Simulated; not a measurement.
# RbZn4As3, r2SCAN0: a self-consistent calculation at fixed positions

Program: an electronic-structure code (development build), plane waves with its own PAW datasets. The cell is strained, with displaced atoms. It was generated, and needn't be a real material.

## Input

Lengths are in Å, energies in eV and positions fractional. Keys for the starting density, mixing and convergence are left out.

```yaml
crystal:
  lattice:
    - [4.198698, 0.027576, -0.003785]
    - [0.027576, 4.223364, -0.01904]
    - [-0.009395, -0.047266, 10.386119]
  atoms:
    - { symbol: Rb, position: [0.964745, 0.930914, 0.498929] }
    - { symbol: Zn, position: [0.907103, 0.56906, 0.132126] }
    - { symbol: Zn, position: [0.438943, 0.022678, 0.175483] }
    - { symbol: Zn, position: [0.040127, 0.529387, 0.841107] }
    - { symbol: Zn, position: [0.52458, 0.00072, 0.828368] }
    - { symbol: As, position: [0.468956, 0.461893, 0.298203] }
    - { symbol: As, position: [0.450256, 0.539861, 0.718484] }
    - { symbol: As, position: [0.044323, 0.970899, 0.996179] }
kpoints:
  mp_grid: { grid: [3, 3, 1], shift: [0, 0, 0] }
magnetization:
  spin_polarized: false
scf:
  occupations: { method: fermi_dirac }
hamiltonian:
  pseudopotentials: { kind: paw }
  xc: r2scan0
basis:
  ecutwfc: 500
```

## Result

The hybrid ran on the mesh above. Its free energy and density were then corrected to a 4×4×2 mesh, by adding the change that an r2SCAN run showed between the two meshes.

- Free energy: -31167.7280 eV per cell, -3895.9660 eV per atom (its zero depends on the PAW datasets)
- Valence electrons: 102
- k-points at the start of the run: 5
- Spin: not polarised

Electrons near each atom are the smooth valence density's integral over a sphere (radii in Å: Rb 1.40, Zn 1.40, As 1.40). The spheres may overlap, only waves up to 11 Å⁻¹ are summed, and the values aren't ionic charges.

| Atom | Electrons |
|---|---|
| Rb 1 | 7.45 |
| Zn 2 | 11.24 |
| Zn 3 | 11.36 |
| Zn 4 | 11.49 |
| Zn 5 | 11.32 |
| As 6 | 14.17 |
| As 7 | 14.42 |
| As 8 | 14.32 |

Long-wave Fourier components of the smooth valence density, as its integral over the cell times exp(-iG·r), in electrons:

| h k l | d, Å | Re | Im |
|---|---|---|---|
| 0 0 1 | 10.386 | 23.7 | 1.69 |
| 0 0 2 | 5.193 | -20.3 | 2.51 |
| 0 1 0 | 4.223 | -5.54 | 9.29 |
| 1 0 0 | 4.198 | -7.38 | -7.34 |
| 0 1 -1 | 3.924 | 15.4 | 4.69 |
| 0 1 1 | 3.900 | 4.85 | 1.58 |
| 1 0 -1 | 3.895 | 10.6 | -3.44 |
| 1 0 1 | 3.890 | 16.4 | -0.02 |
| 0 0 3 | 3.462 | -13.0 | -5.13 |
| 0 1 -2 | 3.291 | 23.6 | 4.28 |
| 1 0 -2 | 3.268 | 35.1 | 6.20 |
| 1 0 2 | 3.262 | 41.2 | 2.83 |
| 0 1 2 | 3.262 | 30.5 | 2.34 |
| 1 1 0 | 2.997 | 0.23 | 8.14 |

This state isn't known to be the ground state.
